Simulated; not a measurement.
# AmO2, PBE: a self-consistent calculation at fixed positions

Program: an electronic-structure code (development build), plane waves with its own PAW datasets. The cell is a known structure type with other elements put in, at an estimated volume. It was generated, and needn't be a real material.

## Input

Lengths are in Å, energies in eV and positions fractional. Keys for the starting density, mixing and convergence are left out.

```yaml
crystal:
  lattice:
    - [0.0, 2.72824953, 2.72824953]
    - [2.72824953, 0.0, 2.72824953]
    - [2.72824953, 2.72824953, 0.0]
  atoms:
    - { symbol: Am, position: [0.0, 0.0, 0.0], spin: 5.0 }
    - { symbol: O, position: [0.25, 0.25, 0.25] }
    - { symbol: O, position: [0.75, 0.75, 0.75] }
kpoints:
  mp_grid: { grid: [6, 6, 6], shift: [0.0, 0.0, 0.0] }
magnetization:
  spin_polarized: true
scf:
  occupations: { method: gaussian, width: 0.0212 }
hamiltonian:
  pseudopotentials: { kind: paw }
  xc: pbe
basis:
  ecutwfc: 420
```

## Result

- Free energy: -16753.5395 eV per cell, -5584.5132 eV per atom (its zero depends on the PAW datasets)
- Energy extrapolated to zero smearing: -16753.5391 eV per cell
- Valence electrons: 29
- k-points at the start of the run: 16
- Spin: collinear
- Total spin moment of the cell: about 5.0 μB

Electrons near each atom are the smooth valence density's integral over a sphere (radii in Å: Am 1.40, O 0.95). The spheres may overlap, only waves up to 11 Å⁻¹ are summed, and the values aren't ionic charges. The spin moments are the program's own, from other spheres that don't overlap.

| Atom | Electrons | Spin moment, μB |
|---|---|---|
| Am 1 | 14.35 | 4.87 |
| O 2 | 5.66 | -0.17 |
| O 3 | 5.66 | -0.17 |

Long-wave Fourier components of the smooth valence density, as the integral over the cell of the density times exp(-iG·r), in electrons:

| h k l | d, Å | Re | Im |
|---|---|---|---|
| 0 0 1 | 3.150 | 9.04 | 0.00 |
| 0 1 0 | 3.150 | 9.04 | 0.00 |
| 1 0 0 | 3.150 | 9.04 | 0.00 |
| 1 1 1 | 3.150 | 9.04 | 0.00 |
| 0 1 1 | 2.728 | -0.83 | 0.00 |
| 1 0 1 | 2.728 | -0.83 | 0.00 |
| 1 1 0 | 2.728 | -0.83 | 0.00 |
| 0 1 -1 | 1.929 | 9.94 | 0.00 |
| 1 0 -1 | 1.929 | 9.94 | 0.00 |
| 1 1 2 | 1.929 | 9.94 | 0.00 |
| 1 2 1 | 1.929 | 9.94 | 0.00 |
| 1 -1 0 | 1.929 | 9.94 | 0.00 |
| 2 1 1 | 1.929 | 9.94 | 0.00 |
| 0 1 2 | 1.645 | 2.78 | 0.00 |

This state isn't known to be the ground state. An open f shell has many self-consistent states, and a run often ends in a higher one.
